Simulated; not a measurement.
# C4, BLYP: a self-consistent calculation at fixed positions

Program: an electronic-structure code (development build), plane waves with its own PAW datasets. The cell is strained, with displaced atoms. It was generated, and needn't be a real material.

## Input

Lengths are in Å, energies in eV and positions fractional. Keys for the starting density, mixing and convergence are left out.

```yaml
crystal:
  lattice:
    - [1.238576, 2.142702, 0.002246]
    - [-1.245064, 2.146448, 0.007125]
    - [-0.013411, 0.014872, 6.843785]
  atoms:
    - { symbol: C, position: [0.990542, 0.987645, 0.00375] }
    - { symbol: C, position: [0.967524, 0.003068, 0.494223] }
    - { symbol: C, position: [0.331006, 0.318066, 0.001904] }
    - { symbol: C, position: [0.705776, 0.653696, 0.502693] }
kpoints:
  mp_grid: { grid: [8, 8, 3], shift: [0.5, 0.5, 0.0] }
magnetization:
  spin_polarized: false
scf:
  occupations: { method: fermi_dirac, width: 0.0356 }
  lower_state_search: "off"
hamiltonian:
  pseudopotentials: { kind: paw }
  xc: blyp
basis:
  ecutwfc: 420
```

## Result

- Free energy: -1006.4649 eV per cell, -251.6162 eV per atom (its zero depends on the PAW datasets)
- Energy extrapolated to zero smearing: -1006.4649 eV per cell
- Valence electrons: 16
- k-points at the start of the run: 96
- Spin: not polarised

Electrons near each atom are the smooth valence density's integral over a sphere (radii in Å: C 1.06). The spheres may overlap, only waves up to 11 Å⁻¹ are summed, and the values aren't ionic charges.

| Atom | Electrons |
|---|---|
| C 1 | 4.75 |
| C 2 | 4.78 |
| C 3 | 4.75 |
| C 4 | 4.79 |

Long-wave Fourier components of the smooth valence density, as its integral over the cell times exp(-iG·r), in electrons:

| h k l | d, Å | Re | Im |
|---|---|---|---|
| 0 0 1 | 6.844 | 0.00 | -0.20 |
| 0 0 2 | 3.422 | 10.4 | -0.08 |
| 0 0 3 | 2.281 | 0.00 | -0.27 |
| 0 1 0 | 2.152 | 1.53 | -0.03 |
| 1 0 0 | 2.147 | 1.81 | 0.53 |
| 1 1 0 | 2.145 | 1.09 | 0.54 |
| 0 1 1 | 2.056 | 0.17 | -2.36 |
| 0 1 -1 | 2.050 | 0.23 | -2.18 |
| 1 1 1 | 2.049 | 0.12 | 1.99 |
| 1 0 -1 | 2.049 | -0.24 | -2.63 |
| 1 0 1 | 2.047 | -0.29 | -2.77 |
| 1 1 -1 | 2.044 | 0.04 | 2.13 |
| 0 1 2 | 1.826 | 1.08 | 0.03 |
| 1 1 2 | 1.821 | 0.76 | 0.44 |

This state isn't known to be the ground state.
